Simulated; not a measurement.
# Ir2Nb6, r2SCAN0: a self-consistent calculation at fixed positions

Program: an electronic-structure code (development build), plane waves with its own PAW datasets. The cell is strained, with displaced atoms. It was generated, and needn't be a real material.

## Input

Lengths are in Å, energies in eV and positions fractional. Keys for the starting density, mixing and convergence are left out.

```yaml
crystal:
  lattice:
    - [5.146243, -0.07409, 0.027918]
    - [-0.07409, 5.170641, 0.023681]
    - [0.027918, 0.023681, 5.151937]
  atoms:
    - { symbol: Ir, position: [0.007611, 0.011204, 0.992736] }
    - { symbol: Ir, position: [0.501506, 0.496892, 0.48178] }
    - { symbol: Nb, position: [0.257342, 0.995672, 0.503533] }
    - { symbol: Nb, position: [0.498902, 0.756717, 0.997153] }
    - { symbol: Nb, position: [0.750213, 0.006933, 0.493996] }
    - { symbol: Nb, position: [0.486319, 0.261975, 0.004833] }
    - { symbol: Nb, position: [0.004256, 0.489841, 0.756559] }
    - { symbol: Nb, position: [0.998544, 0.486475, 0.253157] }
kpoints:
  mp_grid: { grid: [2, 2, 2], shift: [0, 0, 0] }
magnetization:
  spin_polarized: false
scf:
  occupations: { method: cold, width: 0.1401 }
hamiltonian:
  pseudopotentials: { kind: paw }
  xc: r2scan0
basis:
  ecutwfc: 500
```

## Result

The hybrid ran on the mesh above. Its free energy and density were then corrected to a 4×4×4 mesh, by adding the change that an r2SCAN run showed between the two meshes.

- Free energy: -51269.6352 eV per cell, -6408.7044 eV per atom (its zero depends on the PAW datasets)
- Valence electrons: 112
- k-points at the start of the run: 8
- Spin: not polarised

Electrons near each atom are the smooth valence density's integral over a sphere (radii in Å: Ir 1.40, Nb 1.40). The spheres may overlap, only waves up to 11 Å⁻¹ are summed, and the values aren't ionic charges.

| Atom | Electrons |
|---|---|
| Ir 1 | 16.15 |
| Ir 2 | 16.15 |
| Nb 3 | 11.47 |
| Nb 4 | 11.43 |
| Nb 5 | 11.46 |
| Nb 6 | 11.48 |
| Nb 7 | 11.46 |
| Nb 8 | 11.48 |

Long-wave Fourier components of the smooth valence density, as its integral over the cell times exp(-iG·r), in electrons:

| h k l | d, Å | Re | Im |
|---|---|---|---|
| 0 1 0 | 5.169 | -0.32 | -2.94 |
| 0 0 1 | 5.152 | 0.29 | -1.27 |
| 1 0 0 | 5.144 | -0.44 | -1.66 |
| 1 -1 0 | 3.700 | 7.18 | 1.44 |
| 0 1 1 | 3.666 | 6.01 | 1.34 |
| 1 0 1 | 3.660 | 8.43 | 0.52 |
| 0 1 -1 | 3.632 | 7.12 | -2.21 |
| 1 0 -1 | 3.620 | 6.79 | -3.42 |
| 1 1 0 | 3.595 | 6.86 | -2.34 |
| 1 -1 1 | 3.007 | 1.39 | -0.11 |
| 1 -1 -1 | 3.003 | 1.52 | 1.31 |
| 1 1 1 | 2.968 | -0.22 | -1.96 |
| 1 1 -1 | 2.929 | -1.01 | -0.51 |
| 0 2 0 | 2.584 | 28.2 | 1.93 |

This state isn't known to be the ground state.
